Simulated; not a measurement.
# Ba2I2F2, a composed functional: a self-consistent calculation at fixed positions

Program: an electronic-structure code (development build), plane waves with its own PAW datasets. The cell is strained, with displaced atoms. It was generated, and needn't be a real material.

## Input

Lengths are in Å, energies in eV and positions fractional. Keys for the starting density, mixing and convergence are left out.

```yaml
crystal:
  lattice:
    - [4.523616, -0.053697, 0.005561]
    - [-0.053697, 4.579308, 0.039784]
    - [0.009515, 0.068061, 7.740136]
  atoms:
    - { symbol: Ba, position: [0.237875, 0.266295, 0.189437] }
    - { symbol: Ba, position: [0.771999, 0.756098, 0.859481] }
    - { symbol: I, position: [0.225989, 0.238703, 0.665687] }
    - { symbol: I, position: [0.775815, 0.736133, 0.360792] }
    - { symbol: F, position: [0.727489, 0.202151, 0.987449] }
    - { symbol: F, position: [0.202682, 0.733209, 0.030456] }
kpoints:
  mp_grid: { grid: [4, 4, 3], shift: [0.0, 0.0, 0.0] }
magnetization:
  spin_polarized: false
scf:
  occupations: { method: fermi_dirac }
  lower_state_search: "off"
hamiltonian:
  pseudopotentials: { kind: paw }
  xc: { exchange: r2scan, correlation: pbesol }
basis:
  ecutwfc: 500
```

## Result

- Free energy: -28660.2316 eV per cell, -4776.7053 eV per atom (its zero depends on the PAW datasets)
- Energy extrapolated to zero smearing: -28660.2316 eV per cell
- Valence electrons: 68
- k-points at the start of the run: 26
- Spin: not polarised

Electrons near each atom are the smooth valence density's integral over a sphere (radii in Å: Ba 1.40, I 1.40, F 0.96). The spheres may overlap, only waves up to 11 Å⁻¹ are summed, and the values aren't ionic charges.

| Atom | Electrons |
|---|---|
| Ba 1 | 7.36 |
| Ba 2 | 7.44 |
| I 3 | 15.20 |
| I 4 | 15.21 |
| F 5 | 6.78 |
| F 6 | 6.79 |

Long-wave Fourier components of the smooth valence density, as the integral over the cell of the density times exp(-iG·r), in electrons:

| h k l | d, Å | Re | Im |
|---|---|---|---|
| 0 0 1 | 7.739 | 3.79 | -0.48 |
| 0 1 0 | 4.578 | 0.64 | 0.28 |
| 1 0 0 | 4.523 | 6.39 | 0.19 |
| 0 1 1 | 3.971 | 14.6 | 2.36 |
| 0 1 -1 | 3.910 | -11.8 | -2.62 |
| 1 0 1 | 3.909 | 9.02 | -0.17 |
| 1 0 -1 | 3.900 | -10.4 | 0.17 |
| 0 0 2 | 3.870 | -1.04 | 1.51 |
| 1 -1 0 | 3.256 | 17.7 | -1.70 |
| 1 1 0 | 3.180 | -18.1 | 3.89 |
| 1 -1 -1 | 3.013 | -16.8 | -0.25 |
| 1 -1 1 | 2.990 | -20.8 | 2.32 |
| 0 1 2 | 2.981 | -20.3 | 4.11 |
| 1 1 1 | 2.956 | 20.3 | 4.75 |

This state isn't known to be the ground state.
